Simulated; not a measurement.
# O6Li6Te, a composed functional: a self-consistent calculation at fixed positions

Program: an electronic-structure code (development build), plane waves with its own PAW datasets. The cell matches entry 1536623 of the Crystallography Open Database, at 1.027 times its volume per atom.

## Input

Lengths are in Å, energies in eV and positions fractional. Keys for the starting density, mixing and convergence are left out.

```yaml
crystal:
  lattice:
    - [3.995468, 2.306786, 2.342292]
    - [-3.995468, 2.306786, 2.342292]
    - [0.0, -4.613572, 2.342292]
  atoms:
    - { symbol: O, position: [0.9366, 0.2212, 0.3198] }
    - { symbol: O, position: [0.3198, 0.9366, 0.2212] }
    - { symbol: O, position: [0.2212, 0.3198, 0.9366] }
    - { symbol: O, position: [0.0634, 0.7788, 0.6802] }
    - { symbol: O, position: [0.6802, 0.0634, 0.7788] }
    - { symbol: O, position: [0.7788, 0.6802, 0.0634] }
    - { symbol: Li, position: [0.5912, 0.2941, 0.0876] }
    - { symbol: Li, position: [0.0876, 0.5912, 0.2941] }
    - { symbol: Li, position: [0.2941, 0.0876, 0.5912] }
    - { symbol: Li, position: [0.4088, 0.7059, 0.9124] }
    - { symbol: Li, position: [0.9124, 0.4088, 0.7059] }
    - { symbol: Li, position: [0.7059, 0.9124, 0.4088] }
    - { symbol: Te, position: [0.0, 0.0, 0.0] }
kpoints:
  mp_grid: { grid: [4, 4, 4], shift: [0.0, 0.0, 0.0] }
magnetization:
  spin_polarized: false
scf:
  occupations: { method: fermi_dirac }
  lower_state_search: "off"
hamiltonian:
  pseudopotentials: { kind: paw }
  xc: { exchange: r2scan, correlation: pbesol }
basis:
  ecutwfc: 500
```

## Result

- Free energy: -11667.5495 eV per cell, -897.5038 eV per atom (its zero depends on the PAW datasets)
- Energy extrapolated to zero smearing: -11667.5495 eV per cell
- Valence electrons: 70
- k-points at the start of the run: 14
- Spin: not polarised

Electrons near each atom are the smooth valence density's integral over a sphere (radii in Å: O 0.95, Li 1.40, Te 1.40). The spheres may overlap, only waves up to 11 Å⁻¹ are summed, and the values aren't ionic charges.

| Atom | Electrons |
|---|---|
| O 1 | 5.81 |
| O 2 | 5.81 |
| O 3 | 5.81 |
| O 4 | 5.81 |
| O 5 | 5.81 |
| O 6 | 5.81 |
| Li 7 | 3.43 |
| Li 8 | 3.43 |
| Li 9 | 3.43 |
| Li 10 | 3.43 |
| Li 11 | 3.43 |
| Li 12 | 3.43 |
| Te 13 | 15.20 |

Long-wave Fourier components of the smooth valence density, as its integral over the cell times exp(-iG·r), in electrons:

| h k l | d, Å | Re | Im |
|---|---|---|---|
| 0 0 1 | 4.931 | 18.8 | 0.00 |
| 0 1 0 | 4.931 | 18.8 | 0.00 |
| 1 0 0 | 4.931 | 18.8 | 0.00 |
| 0 1 -1 | 3.995 | 5.04 | 0.00 |
| 1 0 -1 | 3.995 | 5.04 | 0.00 |
| 1 -1 0 | 3.995 | 5.04 | 0.00 |
| 0 1 1 | 3.133 | 3.32 | 0.00 |
| 1 0 1 | 3.133 | 3.32 | 0.00 |
| 1 1 0 | 3.133 | 3.32 | 0.00 |
| 1 1 -1 | 3.104 | 15.2 | 0.00 |
| 1 -1 1 | 3.104 | 15.2 | 0.00 |
| 1 -1 -1 | 3.104 | 15.2 | 0.00 |
| 0 0 2 | 2.465 | 0.72 | 0.00 |
| 0 2 0 | 2.465 | 0.72 | 0.00 |

This state isn't known to be the ground state.
